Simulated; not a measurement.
# Ge12O24, PBE +U: a self-consistent calculation at fixed positions

Program: an electronic-structure code (development build), plane waves with its own PAW datasets. The cell is a crystal's, with a point defect. It was generated, and needn't be a real material.

## Input

Lengths are in Å, energies in eV and positions fractional. Keys for the starting density, mixing and convergence are left out.

```yaml
crystal:
  lattice:
    - [4.41647945, 4.41647945, 0.0]
    - [-4.41647945, 4.41647945, 0.0]
    - [0.0, 0.0, 8.74462931]
  atoms:
    - { symbol: Ge, position: [0.0, 0.007604645, 0.006466535] }
    - { symbol: Ge, position: [0.0, 0.0, 0.333333333] }
    - { symbol: Ge, position: [0.0, 0.007604645, 0.660200132] }
    - { symbol: Ge, position: [0.5, 0.5, 0.0] }
    - { symbol: Ge, position: [0.5, 0.5, 0.333333333] }
    - { symbol: Ge, position: [0.5, 0.5, 0.666666667] }
    - { symbol: Ge, position: [0.5, 0.0, 0.166666667] }
    - { symbol: Ge, position: [0.5, 0.0, 0.5] }
    - { symbol: Ge, position: [0.5, 0.0, 0.833333333] }
    - { symbol: Ge, position: [0.0, 0.5, 0.166666667] }
    - { symbol: Ge, position: [0.0, 0.5, 0.5] }
    - { symbol: Ge, position: [0.0, 0.488176359, 0.833333333] }
    - { symbol: O, position: [0.304, 0.0, 0.0] }
    - { symbol: O, position: [0.304, 0.0, 0.333333333] }
    - { symbol: O, position: [0.304, 0.0, 0.666666667] }
    - { symbol: O, position: [0.804, 0.5, 0.0] }
    - { symbol: O, position: [0.804, 0.5, 0.333333333] }
    - { symbol: O, position: [0.804, 0.5, 0.666666667] }
    - { symbol: O, position: [0.696, 0.0, 0.0] }
    - { symbol: O, position: [0.696, 0.0, 0.333333333] }
    - { symbol: O, position: [0.696, 0.0, 0.666666667] }
    - { symbol: O, position: [0.196, 0.5, 0.0] }
    - { symbol: O, position: [0.196, 0.5, 0.333333333] }
    - { symbol: O, position: [0.196, 0.5, 0.666666667] }
    - { symbol: O, position: [0.5, 0.696, 0.166666667] }
    - { symbol: O, position: [0.5, 0.696, 0.5] }
    - { symbol: O, position: [0.5, 0.696, 0.833333333] }
    - { symbol: O, position: [0.0, 0.196, 0.166666667] }
    - { symbol: O, position: [0.0, 0.196, 0.5] }
    - { symbol: O, position: [0.0, 0.196, 0.833333333] }
    - { symbol: O, position: [0.5, 0.304, 0.166666667] }
    - { symbol: O, position: [0.5, 0.304, 0.5] }
    - { symbol: O, position: [0.5, 0.304, 0.833333333] }
    - { symbol: O, position: [0.0, 0.804, 0.166666667] }
    - { symbol: O, position: [0.0, 0.804, 0.5] }
    - { symbol: O, position: [0.0, 0.804, 0.833333333], spin: 1.0 }
kpoints:
  mp_grid: { grid: [3, 3, 2], shift: [0.5, 0.5, 0.0] }
magnetization:
  spin_polarized: true
scf:
  occupations: { method: gaussian, width: 0.0221 }
hamiltonian:
  pseudopotentials: { kind: paw }
  xc: pbe
  hubbard:
    projectors: all-electron-ortho-atomic
    sites: [{ species: O, l: p, u_eff: 5.66 }]
basis:
  ecutwfc: 420
total_charge: 1
```

## Result

- Free energy: -65112.9369 eV per cell, -1808.6927 eV per atom (its zero depends on the PAW datasets)
- Energy extrapolated to zero smearing: -65112.9369 eV per cell
- Valence electrons: 311
- k-points at the start of the run: 8
- Spin: collinear

Electrons near each atom are the smooth valence density's integral over a sphere (radii in Å: Ge 1.40, O 0.95). The spheres may overlap, only waves up to 11 Å⁻¹ are summed, and the values aren't ionic charges. The spin moments are the program's own, from other spheres that don't overlap.

| Atom | Electrons | Spin moment, μB |
|---|---|---|
| Ge 1 | 14.26 | 0.00 |
| Ge 2 | 14.22 | 0.00 |
| Ge 3 | 14.26 | 0.00 |
| Ge 4 | 14.22 | 0.00 |
| Ge 5 | 14.21 | 0.00 |
| Ge 6 | 14.22 | 0.00 |
| Ge 7 | 14.21 | 0.00 |
| Ge 8 | 14.21 | 0.00 |
| Ge 9 | 14.23 | 0.00 |
| Ge 10 | 14.21 | 0.00 |
| Ge 11 | 14.21 | 0.00 |
| Ge 12 | 14.27 | 0.00 |
| O 13 | 5.86 | 0.01 |
| O 14 | 5.86 | 0.00 |
| O 15 | 5.86 | 0.01 |
| O 16 | 5.86 | 0.01 |
| O 17 | 5.86 | 0.00 |
| O 18 | 5.86 | 0.01 |
| O 19 | 5.86 | 0.01 |
| O 20 | 5.86 | 0.00 |
| O 21 | 5.86 | 0.01 |
| O 22 | 5.86 | 0.01 |
| O 23 | 5.86 | 0.00 |
| O 24 | 5.86 | 0.01 |
| O 25 | 5.86 | 0.00 |
| O 26 | 5.86 | 0.00 |
| O 27 | 5.87 | 0.00 |
| O 28 | 5.90 | 0.00 |
| O 29 | 5.90 | 0.00 |
| O 30 | 5.88 | 0.00 |
| O 31 | 5.87 | 0.00 |
| O 32 | 5.87 | 0.00 |
| O 33 | 5.87 | 0.00 |
| O 34 | 5.87 | 0.00 |
| O 35 | 5.87 | 0.00 |
| O 36 | 5.56 | 0.78 |

Long-wave Fourier components of the smooth valence density, as its integral over the cell times exp(-iG·r), in electrons:

| h k l | d, Å | Re | Im |
|---|---|---|---|
| 0 0 1 | 8.745 | -0.57 | -1.00 |
| 0 1 0 | 6.246 | -0.12 | -2.27 |
| 1 0 0 | 6.246 | -0.27 | 0.00 |
| 0 1 1 | 5.082 | 0.97 | -1.62 |
| 0 1 -1 | 5.082 | -1.88 | -0.03 |
| 1 0 1 | 5.082 | -0.54 | -0.93 |
| 1 0 -1 | 5.082 | -0.54 | 0.93 |
| 1 1 0 | 4.417 | -0.07 | -2.11 |
| 1 -1 0 | 4.417 | -0.07 | 2.11 |
| 0 0 2 | 4.372 | 0.90 | -1.56 |
| 1 1 1 | 3.942 | 0.89 | -1.48 |
| 1 1 -1 | 3.942 | -1.72 | -0.03 |
| 1 -1 1 | 3.942 | -1.72 | 0.03 |
| 1 -1 -1 | 3.942 | 0.89 | 1.48 |

This state isn't known to be the ground state.
